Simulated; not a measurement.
# Cl12Be6Pr9In3N3, a composed functional: a self-consistent calculation at fixed positions

Program: an electronic-structure code (development build), plane waves with its own PAW datasets. The cell is a stack of two films. It was generated, and needn't be a real material.

## Input

Lengths are in Å, energies in eV and positions fractional. Keys for the starting density, mixing and convergence are left out.

```yaml
crystal:
  lattice:
    - [5.099414, -0.028599, 0.07034]
    - [-0.028761, 5.069073, -0.028806]
    - [0.416523, -0.169612, 29.66199]
  atoms:
    - { symbol: Cl, position: [0.230623, 0.234221, 0.123712] }
    - { symbol: Cl, position: [0.72201, 0.738571, 0.293128] }
    - { symbol: Cl, position: [0.249945, 0.233878, 0.463243] }
    - { symbol: Cl, position: [0.269716, 0.82198, 0.044669] }
    - { symbol: Cl, position: [0.733131, 0.320659, 0.215415] }
    - { symbol: Cl, position: [0.257296, 0.821973, 0.387481] }
    - { symbol: Cl, position: [0.719929, 0.252037, 0.050207] }
    - { symbol: Cl, position: [0.234895, 0.741, 0.216285] }
    - { symbol: Cl, position: [0.729713, 0.240198, 0.386369] }
    - { symbol: Cl, position: [0.741244, 0.830448, 0.12314] }
    - { symbol: Cl, position: [0.224653, 0.342421, 0.291556] }
    - { symbol: Cl, position: [0.745419, 0.838025, 0.464123] }
    - { symbol: Be, position: [0.51385, 0.02184, 0.080038] }
    - { symbol: Be, position: [0.977981, 0.562911, 0.255899] }
    - { symbol: Be, position: [0.493252, 0.051726, 0.423422] }
    - { symbol: Be, position: [0.957712, 0.032142, 0.088556] }
    - { symbol: Be, position: [0.486614, 0.532866, 0.251454] }
    - { symbol: Be, position: [0.001023, 0.033023, 0.423829] }
    - { symbol: Pr, position: [0.151404, 0.295527, 0.555898] }
    - { symbol: Pr, position: [0.130856, 0.294654, 0.716147] }
    - { symbol: Pr, position: [0.123107, 0.288306, 0.87523] }
    - { symbol: Pr, position: [0.160644, 0.78426, 0.638293] }
    - { symbol: Pr, position: [0.151425, 0.799145, 0.791371] }
    - { symbol: Pr, position: [0.152123, 0.783419, 0.954903] }
    - { symbol: Pr, position: [0.654739, 0.784754, 0.559727] }
    - { symbol: Pr, position: [0.63535, 0.79326, 0.716228] }
    - { symbol: Pr, position: [0.62163, 0.763779, 0.873357] }
    - { symbol: In, position: [0.630718, 0.286165, 0.638398] }
    - { symbol: In, position: [0.628547, 0.277698, 0.796597] }
    - { symbol: In, position: [0.633622, 0.306304, 0.95053] }
    - { symbol: "N", position: [0.133295, 0.78856, 0.560728] }
    - { symbol: "N", position: [0.136748, 0.792857, 0.715646] }
    - { symbol: "N", position: [0.139181, 0.780449, 0.86818] }
kpoints:
  mp_grid: { grid: [4, 4, 1], shift: [0.0, 0.5, 0.0] }
magnetization:
  spin_polarized: false
scf:
  occupations: { method: fermi_dirac }
  lower_state_search: "off"
hamiltonian:
  pseudopotentials: { kind: paw }
  xc:
    exchange: { pbe: { weight: 1.0, kappa: 0.977, mu: 0.2566 } }
    correlation: { pbe: { weight: 1.0, beta: 0.0511 } }
basis:
  ecutwfc: 420
```

## Result

- Free energy: -94638.0589 eV per cell, -2867.8200 eV per atom (its zero depends on the PAW datasets)
- Energy extrapolated to zero smearing: -94636.3012 eV per cell
- Valence electrons: 267
- k-points at the start of the run: 8
- Spin: not polarised

Electrons near each atom are the smooth valence density's integral over a sphere (radii in Å: Cl 1.28, Be 1.31, Pr 1.40, In 1.40, N 1.02). The spheres may overlap, only waves up to 11 Å⁻¹ are summed, and the values aren't ionic charges.

| Atom | Electrons |
|---|---|
| Cl 1 | 6.30 |
| Cl 2 | 6.37 |
| Cl 3 | 6.42 |
| Cl 4 | 6.37 |
| Cl 5 | 6.33 |
| Cl 6 | 6.35 |
| Cl 7 | 6.42 |
| Cl 8 | 6.36 |
| Cl 9 | 6.37 |
| Cl 10 | 6.41 |
| Cl 11 | 6.35 |
| Cl 12 | 6.36 |
| Be 13 | 3.14 |
| Be 14 | 2.83 |
| Be 15 | 3.05 |
| Be 16 | 2.83 |
| Be 17 | 2.84 |
| Be 18 | 2.66 |
| Pr 19 | 10.50 |
| Pr 20 | 10.52 |
| Pr 21 | 10.50 |
| Pr 22 | 10.64 |
| Pr 23 | 10.67 |
| Pr 24 | 10.46 |
| Pr 25 | 10.50 |
| Pr 26 | 10.51 |
| Pr 27 | 10.50 |
| In 28 | 11.53 |
| In 29 | 11.54 |
| In 30 | 11.49 |
| N 31 | 4.77 |
| N 32 | 4.91 |
| N 33 | 4.83 |

Long-wave Fourier components of the smooth valence density, as its integral over the cell times exp(-iG·r), in electrons:

| h k l | d, Å | Re | Im |
|---|---|---|---|
| 0 0 1 | 29.652 | -0.38 | 54.4 |
| 0 0 2 | 14.826 | -8.56 | -0.59 |
| 0 0 3 | 9.884 | -1.37 | 14.1 |
| 0 0 4 | 7.413 | -6.89 | 0.66 |
| 0 0 5 | 5.930 | -5.31 | -0.92 |
| 1 0 0 | 5.098 | 0.52 | -9.57 |
| 0 1 0 | 5.069 | 7.85 | 8.35 |
| 1 0 1 | 5.047 | 3.69 | 5.11 |
| 0 1 -1 | 5.005 | 3.89 | -4.06 |
| 1 0 -1 | 5.001 | -9.95 | -0.81 |
| 0 1 1 | 4.987 | -9.48 | -0.98 |
| 0 0 6 | 4.942 | -26.8 | -4.30 |
| 1 0 2 | 4.862 | -1.81 | -0.58 |
| 0 1 -2 | 4.812 | 11.1 | -1.24 |

This state isn't known to be the ground state.
